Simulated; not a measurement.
# AgW, PBE: a self-consistent calculation at fixed positions

Program: an electronic-structure code (development build), plane waves with its own PAW datasets. The cell is a known structure type with other elements put in, then strained and with its atoms displaced. It was generated, and needn't be a real material.

## Input

Lengths are in Å, energies in eV and positions fractional. Keys for the starting density, mixing and convergence are left out.

```yaml
crystal:
  lattice:
    - [0.005422, 2.659784, 2.588173]
    - [2.536234, 0.035851, 2.557744]
    - [2.525958, 2.619079, 0.046127]
  atoms:
    - { symbol: Ag, position: [0.013996, 0.989469, 0.009021] }
    - { symbol: W, position: [0.497916, 0.489963, 0.519329] }
kpoints:
  mp_grid: { grid: [6, 6, 6], shift: [0.0, 0.5, 0.0] }
magnetization:
  spin_polarized: false
scf:
  occupations: { method: fermi_dirac }
  lower_state_search: "off"
hamiltonian:
  pseudopotentials: { kind: paw }
  xc: pbe
basis:
  ecutwfc: 420
```

## Result

- Free energy: -17971.0200 eV per cell, -8985.5100 eV per atom (its zero depends on the PAW datasets)
- Energy extrapolated to zero smearing: -17970.9910 eV per cell
- Valence electrons: 33
- k-points at the start of the run: 108
- Spin: not polarised

Electrons near each atom are the smooth valence density's integral over a sphere (radii in Å: Ag 1.40, W 1.40). The spheres may overlap, only waves up to 11 Å⁻¹ are summed, and the values aren't ionic charges.

| Atom | Electrons |
|---|---|
| Ag 1 | 18.77 |
| W 2 | 12.38 |

Long-wave Fourier components of the smooth valence density, as its integral over the cell times exp(-iG·r), in electrons:

| h k l | d, Å | Re | Im |
|---|---|---|---|
| 1 1 1 | 2.996 | 5.27 | -0.66 |
| 1 0 0 | 2.987 | 5.25 | -1.20 |
| 0 1 0 | 2.942 | 5.28 | 0.37 |
| 0 0 1 | 2.925 | 5.32 | 0.16 |
| 1 0 1 | 2.621 | 17.2 | -2.28 |
| 1 1 0 | 2.549 | 16.8 | 0.20 |
| 0 1 1 | 2.528 | 16.6 | -0.23 |
| 2 1 1 | 1.855 | 10.7 | -1.34 |
| 1 -1 0 | 1.821 | 10.3 | -1.27 |
| 1 1 2 | 1.818 | 10.3 | -1.50 |
| 0 1 -1 | 1.801 | 10.1 | 1.44 |
| 1 2 1 | 1.801 | 10.2 | -0.03 |
| 1 0 -1 | 1.790 | 10.0 | 0.19 |
| 2 1 2 | 1.584 | 3.23 | -0.89 |

This state isn't known to be the ground state.
